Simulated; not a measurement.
# Mn4C4O12, PBE +U: a self-consistent calculation at fixed positions

Program: an electronic-structure code (development build), plane waves with its own PAW datasets. The cell is a known structure type with other elements put in, at an estimated volume. It was generated, and needn't be a real material.

## Input

Lengths are in Å, energies in eV and positions fractional. Keys for the starting density, mixing and convergence are left out.

```yaml
crystal:
  lattice:
    - [2.37117103, 4.10698623, 0.0]
    - [-2.37117103, 4.10698623, 0.0]
    - [0.0, -5.47598164, 10.28185296]
  atoms:
    - { symbol: Mn, position: [0.0, 0.0, 0.0] }
    - { symbol: Mn, position: [0.0, 0.0, 0.5] }
    - { symbol: Mn, position: [0.5, 0.5, 0.25] }
    - { symbol: Mn, position: [0.5, 0.5, 0.75] }
    - { symbol: C, position: [0.25, 0.25, 0.375] }
    - { symbol: C, position: [0.25, 0.25, 0.875] }
    - { symbol: C, position: [0.75, 0.75, 0.125] }
    - { symbol: C, position: [0.75, 0.75, 0.625] }
    - { symbol: O, position: [0.523, 0.977, 0.375] }
    - { symbol: O, position: [0.523, 0.977, 0.875] }
    - { symbol: O, position: [0.25, 0.523, 0.375] }
    - { symbol: O, position: [0.25, 0.523, 0.875] }
    - { symbol: O, position: [0.977, 0.25, 0.375] }
    - { symbol: O, position: [0.977, 0.25, 0.875] }
    - { symbol: O, position: [0.477, 0.023, 0.125] }
    - { symbol: O, position: [0.477, 0.023, 0.625] }
    - { symbol: O, position: [0.75, 0.477, 0.125] }
    - { symbol: O, position: [0.75, 0.477, 0.625] }
    - { symbol: O, position: [0.023, 0.75, 0.125] }
    - { symbol: O, position: [0.023, 0.75, 0.625] }
kpoints:
  mp_grid: { grid: [5, 5, 2], shift: [0.5, 0.5, 0.0] }
magnetization:
  spin_polarized: true
scf:
  occupations: { method: fermi_dirac, width: 0.1498 }
hamiltonian:
  pseudopotentials: { kind: paw }
  xc: pbe
  hubbard:
    projectors: all-electron-ortho-atomic
    sites: [{ species: Mn, l: d, u_eff: 4.66 }]
basis:
  ecutwfc: 420
```

## Result

- Free energy: -23404.3523 eV per cell, -1170.2176 eV per atom (its zero depends on the PAW datasets)
- Energy extrapolated to zero smearing: -23404.3523 eV per cell
- Valence electrons: 148
- k-points at the start of the run: 26 (the crystal's symmetry wasn't imposed)
- Spin: collinear
- Total spin moment of the cell: about 0.0 μB

Electrons near each atom are the smooth valence density's integral over a sphere (radii in Å: Mn 1.40, C 1.06, O 0.95). The spheres may overlap, only waves up to 11 Å⁻¹ are summed, and the values aren't ionic charges. The spin moments are the program's own, from other spheres that don't overlap.

| Atom | Electrons | Spin moment, μB |
|---|---|---|
| Mn 1 | 14.11 | -4.25 |
| Mn 2 | 14.11 | -4.25 |
| Mn 3 | 14.11 | 4.25 |
| Mn 4 | 14.11 | 4.25 |
| C 5 | 5.87 | 0.00 |
| C 6 | 5.87 | 0.00 |
| C 7 | 5.87 | 0.00 |
| C 8 | 5.87 | 0.00 |
| O 9 | 5.98 | 0.00 |
| O 10 | 5.98 | 0.00 |
| O 11 | 5.98 | 0.00 |
| O 12 | 5.98 | 0.00 |
| O 13 | 5.98 | 0.00 |
| O 14 | 5.98 | 0.00 |
| O 15 | 5.98 | 0.00 |
| O 16 | 5.98 | 0.00 |
| O 17 | 5.98 | 0.00 |
| O 18 | 5.98 | 0.00 |
| O 19 | 5.98 | 0.00 |
| O 20 | 5.98 | 0.00 |

Long-wave Fourier components of the smooth valence density, as its integral over the cell times exp(-iG·r), in electrons:

| h k l | d, Å | Re | Im |
|---|---|---|---|
| 0 1 -2 | 3.625 | 21.7 | 0.00 |
| 1 0 -2 | 3.625 | 21.7 | 0.00 |
| 1 1 0 | 3.625 | 21.7 | 0.00 |
| 0 1 2 | 2.811 | 59.2 | 0.00 |
| 1 0 2 | 2.811 | 59.2 | 0.00 |
| 1 1 -4 | 2.811 | 59.2 | 0.00 |
| 0 0 4 | 2.571 | -17.4 | 0.00 |
| 1 -1 0 | 2.371 | 22.6 | 0.00 |
| 1 2 -2 | 2.371 | 22.6 | 0.00 |
| 2 1 -2 | 2.371 | 22.6 | 0.00 |
| 1 -1 2 | 2.153 | -30.3 | 0.00 |
| 1 -1 -2 | 2.153 | 30.3 | 0.00 |
| 1 2 0 | 2.153 | -30.3 | 0.00 |
| 1 2 -4 | 2.153 | 30.3 | 0.00 |

This state isn't known to be the ground state.
